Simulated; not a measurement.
# YSn3, r2SCAN: a self-consistent calculation at fixed positions

Program: an electronic-structure code (development build), plane waves with its own PAW datasets. The cell is a known structure type with other elements put in, at an estimated volume, with no exact symmetry. It was generated, and needn't be a real material.

## Input

Lengths are in Å, energies in eV and positions fractional. Keys for the starting density, mixing and convergence are left out.

```yaml
crystal:
  lattice:
    - [4.75384288, -0.00165019, 0.01877565]
    - [-0.00165019, 4.74965325, 0.02505659]
    - [0.01877565, 0.02505659, 4.74888329]
  atoms:
    - { symbol: "Y", position: [0.999748, 0.006928, 0.023529] }
    - { symbol: Sn, position: [0.968486, 0.494882, 0.521676] }
    - { symbol: Sn, position: [0.486753, 0.015367, 0.493689] }
    - { symbol: Sn, position: [0.501167, 0.484755, 0.977556] }
kpoints:
  mp_grid: { grid: [4, 4, 4], shift: [0.0, 0.0, 0.5] }
magnetization:
  spin_polarized: false
scf:
  occupations: { method: fermi_dirac }
  lower_state_search: "off"
hamiltonian:
  pseudopotentials: { kind: paw }
  xc: r2scan
basis:
  ecutwfc: 500
```

## Result

- Free energy: -21977.1723 eV per cell, -5494.2931 eV per atom (its zero depends on the PAW datasets)
- Energy extrapolated to zero smearing: -21977.1364 eV per cell
- Valence electrons: 53
- k-points at the start of the run: 32
- Spin: not polarised

Electrons near each atom are the smooth valence density's integral over a sphere (radii in Å: Y 1.40, Sn 1.40). The spheres may overlap, only waves up to 11 Å⁻¹ are summed, and the values aren't ionic charges.

| Atom | Electrons |
|---|---|
| Y 1 | 8.78 |
| Sn 2 | 12.22 |
| Sn 3 | 12.21 |
| Sn 4 | 12.23 |

Long-wave Fourier components of the smooth valence density, as its integral over the cell times exp(-iG·r), in electrons:

| h k l | d, Å | Re | Im |
|---|---|---|---|
| 1 0 0 | 4.754 | -3.40 | 1.32 |
| 0 1 0 | 4.750 | -3.22 | -2.80 |
| 0 0 1 | 4.749 | -3.29 | 1.42 |
| 0 1 1 | 3.376 | -3.07 | -3.67 |
| 1 0 1 | 3.373 | -3.21 | -1.52 |
| 1 -1 0 | 3.361 | -2.94 | -3.71 |
| 1 1 0 | 3.359 | -2.96 | -1.39 |
| 1 0 -1 | 3.346 | -2.67 | -0.35 |
| 0 1 -1 | 3.341 | -3.24 | 3.69 |
| 1 1 1 | 2.759 | 27.0 | 1.73 |
| 1 -1 -1 | 2.746 | 26.4 | 2.36 |
| 1 -1 1 | 2.741 | 26.9 | 1.66 |
| 1 1 -1 | 2.725 | 26.4 | 2.36 |
| 2 0 0 | 2.377 | 22.5 | 3.48 |

This state isn't known to be the ground state.
